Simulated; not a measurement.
# Ge5Gd, a composed functional: a self-consistent calculation at fixed positions

Program: an electronic-structure code (development build), plane waves with its own PAW datasets. The cell is a known structure type with other elements put in, at an estimated volume. It was generated, and needn't be a real material.

## Input

Lengths are in Å, energies in eV and positions fractional. Keys for the starting density, mixing and convergence are left out.

```yaml
crystal:
  lattice:
    - [5.546675, 0.0, 0.0]
    - [-2.773338, 4.803566, 0.0]
    - [0.0, 0.0, 4.460824]
  atoms:
    - { symbol: Ge, position: [0.5, 0.0, 0.5] }
    - { symbol: Ge, position: [0.5, 0.5, 0.5] }
    - { symbol: Ge, position: [0.0, 0.5, 0.5] }
    - { symbol: Ge, position: [0.3333, 0.6667, 0.0] }
    - { symbol: Ge, position: [0.6666, 0.3333, 0.0] }
    - { symbol: Gd, position: [0.0, 0.0, 0.0] }
kpoints:
  mp_grid: { grid: [2, 2, 2], shift: [0, 0, 0] }
magnetization:
  spin_polarized: false
scf:
  occupations: { method: fermi_dirac }
hamiltonian:
  pseudopotentials: { kind: paw }
  xc: { exchange: pbe, correlation: pbe, exx: { coeff: 0.273 } }
basis:
  ecutwfc: 420
```

## Result

The hybrid ran on the mesh above. Its free energy and density were then corrected to a 4×4×4 mesh, by adding the change that a PBE run showed between the two meshes.

- Free energy: -30802.4048 eV per cell, -5133.7341 eV per atom (its zero depends on the PAW datasets)
- Valence electrons: 88
- Spin: not polarised

Electrons near each atom are the smooth valence density's integral over a sphere (radii in Å: Ge 1.40, Gd 1.40). The spheres may overlap, only waves up to 11 Å⁻¹ are summed, and the values aren't ionic charges.

| Atom | Electrons |
|---|---|
| Ge 1 | 12.94 |
| Ge 2 | 12.94 |
| Ge 3 | 12.94 |
| Ge 4 | 12.96 |
| Ge 5 | 12.96 |
| Gd 6 | 15.95 |

Long-wave Fourier components of the smooth valence density, as its integral over the cell times exp(-iG·r), in electrons:

| h k l | d, Å | Re | Im |
|---|---|---|---|
| 0 1 0 | 4.804 | -9.63 | 0.00 |
| 1 0 0 | 4.804 | -9.63 | 0.00 |
| 1 -1 0 | 4.804 | -9.63 | 0.00 |
| 0 0 1 | 4.461 | 2.20 | 0.00 |
| 0 1 1 | 3.269 | 11.3 | 0.00 |
| 0 1 -1 | 3.269 | 11.3 | 0.00 |
| 1 0 1 | 3.269 | 11.3 | 0.00 |
| 1 0 -1 | 3.269 | 11.3 | 0.00 |
| 1 -1 1 | 3.269 | 11.3 | 0.00 |
| 1 -1 -1 | 3.269 | 11.3 | 0.00 |
| 1 1 0 | 2.773 | 19.1 | 0.01 |
| 1 -2 0 | 2.773 | 19.1 | 0.01 |
| 2 -1 0 | 2.773 | 19.1 | 0.01 |
| 0 2 0 | 2.402 | 25.3 | 0.00 |

A later search on this cell and these settings reached a lower state, so the state above isn't the ground state.
